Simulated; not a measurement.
# Ge2Au2Y2, r2SCAN: a self-consistent calculation at fixed positions

Program: an electronic-structure code (development build), plane waves with its own PAW datasets. The cell matches entry 1510171 of the Crystallography Open Database, at 1.025 times its volume per atom.

## Input

Lengths are in Å, energies in eV and positions fractional. Keys for the starting density, mixing and convergence are left out.

```yaml
crystal:
  lattice:
    - [2.223207, 3.850706, 0.0]
    - [-2.223207, 3.850706, 0.0]
    - [0.0, 0.0, 7.368949]
  atoms:
    - { symbol: Ge, position: [0.3333, 0.3334, 0.825] }
    - { symbol: Ge, position: [0.6666, 0.6667, 0.325] }
    - { symbol: Au, position: [0.3333, 0.3334, 0.25] }
    - { symbol: Au, position: [0.6666, 0.6667, 0.75] }
    - { symbol: "Y", position: [0.0, 0.0, 0.0341] }
    - { symbol: "Y", position: [0.0, 0.0, 0.5341] }
kpoints:
  mp_grid: { grid: [5, 5, 3], shift: [0.0, 0.0, 0.5] }
magnetization:
  spin_polarized: false
scf:
  occupations: { method: gaussian, width: 0.1986 }
  lower_state_search: "off"
hamiltonian:
  pseudopotentials: { kind: paw }
  xc: r2scan
basis:
  ecutwfc: 500
```

## Result

- Free energy: -42657.8363 eV per cell, -7109.6394 eV per atom (its zero depends on the PAW datasets)
- Energy extrapolated to zero smearing: -42657.8246 eV per cell
- Valence electrons: 88
- k-points at the start of the run: 24
- Spin: not polarised

Electrons near each atom are the smooth valence density's integral over a sphere (radii in Å: Ge 1.40, Au 1.40, Y 1.40). The spheres may overlap, only waves up to 11 Å⁻¹ are summed, and the values aren't ionic charges.

| Atom | Electrons |
|---|---|
| Ge 1 | 13.07 |
| Ge 2 | 13.07 |
| Au 3 | 18.07 |
| Au 4 | 18.07 |
| Y 5 | 8.81 |
| Y 6 | 8.81 |

Long-wave Fourier components of the smooth valence density, as its integral over the cell times exp(-iG·r), in electrons:

| h k l | d, Å | Re | Im |
|---|---|---|---|
| 0 1 0 | 3.851 | -11.8 | 0.01 |
| 1 0 0 | 3.851 | -11.8 | -0.01 |
| 1 1 0 | 3.851 | -11.8 | 0.00 |
| 0 0 2 | 3.684 | -28.3 | 12.1 |
| 0 1 1 | 3.413 | -6.50 | -8.24 |
| 0 1 -1 | 3.413 | 6.50 | -8.24 |
| 1 0 1 | 3.413 | -6.50 | -8.24 |
| 1 0 -1 | 3.413 | 6.50 | -8.24 |
| 1 1 1 | 3.413 | 6.50 | 8.24 |
| 1 1 -1 | 3.413 | -6.50 | 8.24 |
| 0 1 2 | 2.662 | 23.8 | -11.0 |
| 0 1 -2 | 2.662 | 23.8 | 11.0 |
| 1 0 2 | 2.662 | 23.8 | -11.0 |
| 1 0 -2 | 2.662 | 23.8 | 11.0 |

This state isn't known to be the ground state.
